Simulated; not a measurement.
# Si8Ni4, r2SCAN: a self-consistent calculation at fixed positions

Program: an electronic-structure code (development build), plane waves with its own PAW datasets. The cell is a known structure type with other elements put in, then strained and with its atoms displaced. It was generated, and needn't be a real material.

## Input

Lengths are in Å, energies in eV and positions fractional. Keys for the starting density, mixing and convergence are left out.

```yaml
crystal:
  lattice:
    - [6.260814, 0.104633, -0.085357]
    - [0.065992, 3.943147, 0.04452]
    - [-0.09271, 0.076668, 6.344939]
  atoms:
    - { symbol: Si, position: [0.307391, 0.242823, 0.407299] }
    - { symbol: Si, position: [0.233571, 0.724119, 0.949421] }
    - { symbol: Si, position: [0.811587, 0.230297, 0.073529] }
    - { symbol: Si, position: [0.699871, 0.750876, 0.603723] }
    - { symbol: Si, position: [0.013337, 0.208595, 0.712893] }
    - { symbol: Si, position: [0.500073, 0.797928, 0.165715] }
    - { symbol: Si, position: [0.476469, 0.266182, 0.782612] }
    - { symbol: Si, position: [0.962756, 0.742845, 0.297428] }
    - { symbol: Ni, position: [0.164588, 0.146097, 0.141734] }
    - { symbol: Ni, position: [0.302224, 0.755077, 0.565444] }
    - { symbol: Ni, position: [0.693919, 0.211206, 0.414726] }
    - { symbol: Ni, position: [0.816821, 0.731078, 0.88573] }
kpoints:
  mp_grid: { grid: [3, 5, 3], shift: [0.5, 0.5, 0.5] }
magnetization:
  spin_polarized: false
scf:
  occupations: { method: fermi_dirac }
  lower_state_search: "off"
hamiltonian:
  pseudopotentials: { kind: paw }
  xc: r2scan
basis:
  ecutwfc: 500
```

## Result

- Free energy: -28488.8503 eV per cell, -2374.0709 eV per atom (its zero depends on the PAW datasets)
- Energy extrapolated to zero smearing: -28488.7690 eV per cell
- Valence electrons: 104
- k-points at the start of the run: 23
- Spin: not polarised

Electrons near each atom are the smooth valence density's integral over a sphere (radii in Å: Si 1.40, Ni 1.38). The spheres may overlap, only waves up to 11 Å⁻¹ are summed, and the values aren't ionic charges.

| Atom | Electrons |
|---|---|
| Si 1 | 4.30 |
| Si 2 | 3.86 |
| Si 3 | 3.82 |
| Si 4 | 4.29 |
| Si 5 | 3.24 |
| Si 6 | 3.46 |
| Si 7 | 3.29 |
| Si 8 | 3.40 |
| Ni 9 | 18.62 |
| Ni 10 | 18.11 |
| Ni 11 | 18.12 |
| Ni 12 | 18.39 |

Long-wave Fourier components of the smooth valence density, as its integral over the cell times exp(-iG·r), in electrons:

| h k l | d, Å | Re | Im |
|---|---|---|---|
| 0 0 1 | 6.342 | -5.44 | -3.71 |
| 1 0 0 | 6.256 | 3.60 | 0.60 |
| 1 0 -1 | 4.519 | 25.1 | 4.63 |
| 1 0 1 | 4.391 | 12.2 | 1.16 |
| 0 1 0 | 3.941 | 12.4 | 3.45 |
| 1 1 0 | 3.387 | 5.70 | -6.08 |
| 0 1 1 | 3.384 | -28.0 | -6.99 |
| 0 1 -1 | 3.312 | 29.4 | 12.6 |
| 1 -1 0 | 3.284 | -0.74 | -5.74 |
| 0 0 2 | 3.171 | 13.9 | 1.47 |
| 2 0 0 | 3.128 | -37.1 | -0.95 |
| 1 1 1 | 2.994 | -37.4 | -12.4 |
| 1 1 -1 | 2.981 | -24.4 | -2.64 |
| 1 -1 -1 | 2.959 | 36.5 | -7.34 |

This state isn't known to be the ground state.
